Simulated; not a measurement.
# S2O8Mn2, r2SCAN: a self-consistent calculation at fixed positions

Program: an electronic-structure code (development build), plane waves with its own PAW datasets. The cell matches entry 1538523 of the Crystallography Open Database, at 1.041 times its volume per atom.

## Input

Lengths are in Å, energies in eV and positions fractional. Keys for the starting density, mixing and convergence are left out.

```yaml
crystal:
  lattice:
    - [2.669031, 4.077278, 0.0]
    - [2.669031, -4.077278, 0.0]
    - [0.0, 0.0, -6.940392]
  atoms:
    - { symbol: S, position: [0.35, 0.65, 0.75] }
    - { symbol: S, position: [0.65, 0.35, 0.25] }
    - { symbol: O, position: [0.25, 0.75, 0.942] }
    - { symbol: O, position: [0.75, 0.25, 0.442] }
    - { symbol: O, position: [0.75, 0.25, 0.058] }
    - { symbol: O, position: [0.25, 0.75, 0.558] }
    - { symbol: Mn, position: [0.0, 0.0, 0.0] }
    - { symbol: Mn, position: [0.0, 0.0, 0.5] }
    - { symbol: O, position: [0.719, 0.781, 0.75] }
    - { symbol: O, position: [0.281, 0.219, 0.25] }
    - { symbol: O, position: [0.781, 0.719, 0.25] }
    - { symbol: O, position: [0.219, 0.281, 0.75] }
kpoints:
  mp_grid: { grid: [4, 4, 3], shift: [0.0, 0.0, 0.5] }
magnetization:
  spin_polarized: false
scf:
  occupations: { method: fermi_dirac }
  lower_state_search: "off"
hamiltonian:
  pseudopotentials: { kind: paw }
  xc: r2scan
basis:
  ecutwfc: 500
```

## Result

- Free energy: -14158.5712 eV per cell, -1179.8809 eV per atom (its zero depends on the PAW datasets)
- Energy extrapolated to zero smearing: -14158.3528 eV per cell
- Valence electrons: 90
- k-points at the start of the run: 14
- Spin: not polarised

Electrons near each atom are the smooth valence density's integral over a sphere (radii in Å: S 1.32, O 0.95, Mn 1.40). The spheres may overlap, only waves up to 11 Å⁻¹ are summed, and the values aren't ionic charges.

| Atom | Electrons |
|---|---|
| S 1 | 7.92 |
| S 2 | 7.92 |
| O 3 | 5.81 |
| O 4 | 5.81 |
| O 5 | 5.81 |
| O 6 | 5.81 |
| Mn 7 | 14.20 |
| Mn 8 | 14.20 |
| O 9 | 5.74 |
| O 10 | 5.74 |
| O 11 | 5.74 |
| O 12 | 5.74 |

Long-wave Fourier components of the smooth valence density, as its integral over the cell times exp(-iG·r), in electrons:

| h k l | d, Å | Re | Im |
|---|---|---|---|
| 0 1 0 | 4.466 | 20.3 | 0.00 |
| 1 0 0 | 4.466 | 20.3 | 0.00 |
| 1 -1 0 | 4.077 | 20.0 | 0.00 |
| 0 1 1 | 3.756 | -11.9 | 0.00 |
| 0 1 -1 | 3.756 | 11.9 | 0.00 |
| 1 0 1 | 3.756 | 11.9 | 0.00 |
| 1 0 -1 | 3.756 | -11.9 | 0.00 |
| 1 -1 1 | 3.515 | -12.5 | 0.00 |
| 1 -1 -1 | 3.515 | 12.5 | 0.00 |
| 0 0 2 | 3.470 | 11.9 | 0.00 |
| 0 1 2 | 2.740 | 21.7 | 0.00 |
| 0 1 -2 | 2.740 | 21.7 | 0.00 |
| 1 0 2 | 2.740 | 21.7 | 0.00 |
| 1 0 -2 | 2.740 | 21.7 | 0.00 |

This state isn't known to be the ground state.
